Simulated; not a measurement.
# CuCd2P2O8, a composed functional: a self-consistent calculation at fixed positions

Program: an electronic-structure code (development build), plane waves with its own PAW datasets. The cell is strained, with displaced atoms. It was generated, and needn't be a real material.

## Input

Lengths are in Å, energies in eV and positions fractional. Keys for the starting density, mixing and convergence are left out.

```yaml
crystal:
  lattice:
    - [4.87977, 0.009658, -0.001158]
    - [1.958572, 5.38092, 0.005621]
    - [0.439593, 1.838068, 6.654292]
  atoms:
    - { symbol: Cu, position: [0.002198, 0.992506, 0.017183] }
    - { symbol: Cd, position: [0.303883, 0.28166, 0.317379] }
    - { symbol: Cd, position: [0.719588, 0.697097, 0.704891] }
    - { symbol: P, position: [0.394719, 0.309708, 0.789813] }
    - { symbol: P, position: [0.628674, 0.688353, 0.19341] }
    - { symbol: O, position: [0.815192, 0.395607, 0.325052] }
    - { symbol: O, position: [0.211391, 0.616472, 0.668907] }
    - { symbol: O, position: [0.30336, 0.680775, 0.165141] }
    - { symbol: O, position: [0.69033, 0.297328, 0.843093] }
    - { symbol: O, position: [0.223341, 0.219647, 0.012078] }
    - { symbol: O, position: [0.749649, 0.768323, 0.006885] }
    - { symbol: O, position: [0.377665, 0.146427, 0.646025] }
    - { symbol: O, position: [0.627972, 0.864674, 0.324997] }
kpoints:
  mp_grid: { grid: [4, 4, 3], shift: [0.0, 0.5, 0.0] }
magnetization:
  spin_polarized: false
scf:
  occupations: { method: fermi_dirac }
  lower_state_search: "off"
hamiltonian:
  pseudopotentials: { kind: paw }
  xc: { exchange: { rpbe: 0.18, rpw86: 0.82 }, correlation: pbesol }
basis:
  ecutwfc: 420
```

## Result

- Free energy: -29391.4566 eV per cell, -2260.8813 eV per atom (its zero depends on the PAW datasets)
- Energy extrapolated to zero smearing: -29391.3922 eV per cell
- Valence electrons: 117
- k-points at the start of the run: 24
- Spin: not polarised

Electrons near each atom are the smooth valence density's integral over a sphere (radii in Å: Cu 1.40, Cd 1.40, P 1.39, O 0.95). The spheres may overlap, only waves up to 11 Å⁻¹ are summed, and the values aren't ionic charges.

| Atom | Electrons |
|---|---|
| Cu 1 | 18.70 |
| Cd 2 | 18.62 |
| Cd 3 | 18.50 |
| P 4 | 8.49 |
| P 5 | 9.66 |
| O 6 | 5.75 |
| O 7 | 5.70 |
| O 8 | 5.82 |
| O 9 | 5.95 |
| O 10 | 5.72 |
| O 11 | 6.06 |
| O 12 | 5.84 |
| O 13 | 5.87 |

Long-wave Fourier components of the smooth valence density, as the integral over the cell of the density times exp(-iG·r), in electrons:

| h k l | d, Å | Re | Im |
|---|---|---|---|
| 0 0 1 | 6.652 | 13.3 | -2.51 |
| 0 1 0 | 5.181 | 1.87 | 0.07 |
| 0 1 1 | 4.749 | 3.40 | -0.17 |
| 1 0 0 | 4.580 | -3.19 | 0.55 |
| 1 1 0 | 4.216 | -19.4 | 0.60 |
| 1 1 1 | 3.906 | 24.8 | -1.97 |
| 1 0 -1 | 3.832 | 37.1 | 3.53 |
| 1 0 1 | 3.715 | 0.65 | 1.94 |
| 0 1 -1 | 3.643 | 31.9 | 6.63 |
| 0 0 2 | 3.326 | -13.9 | -2.33 |
| 1 1 -1 | 3.293 | 20.4 | -1.42 |
| 0 1 2 | 3.217 | 50.8 | -5.11 |
| 1 -1 0 | 2.967 | 38.7 | -3.69 |
| 1 -1 -1 | 2.905 | 4.69 | 2.60 |

This state isn't known to be the ground state.
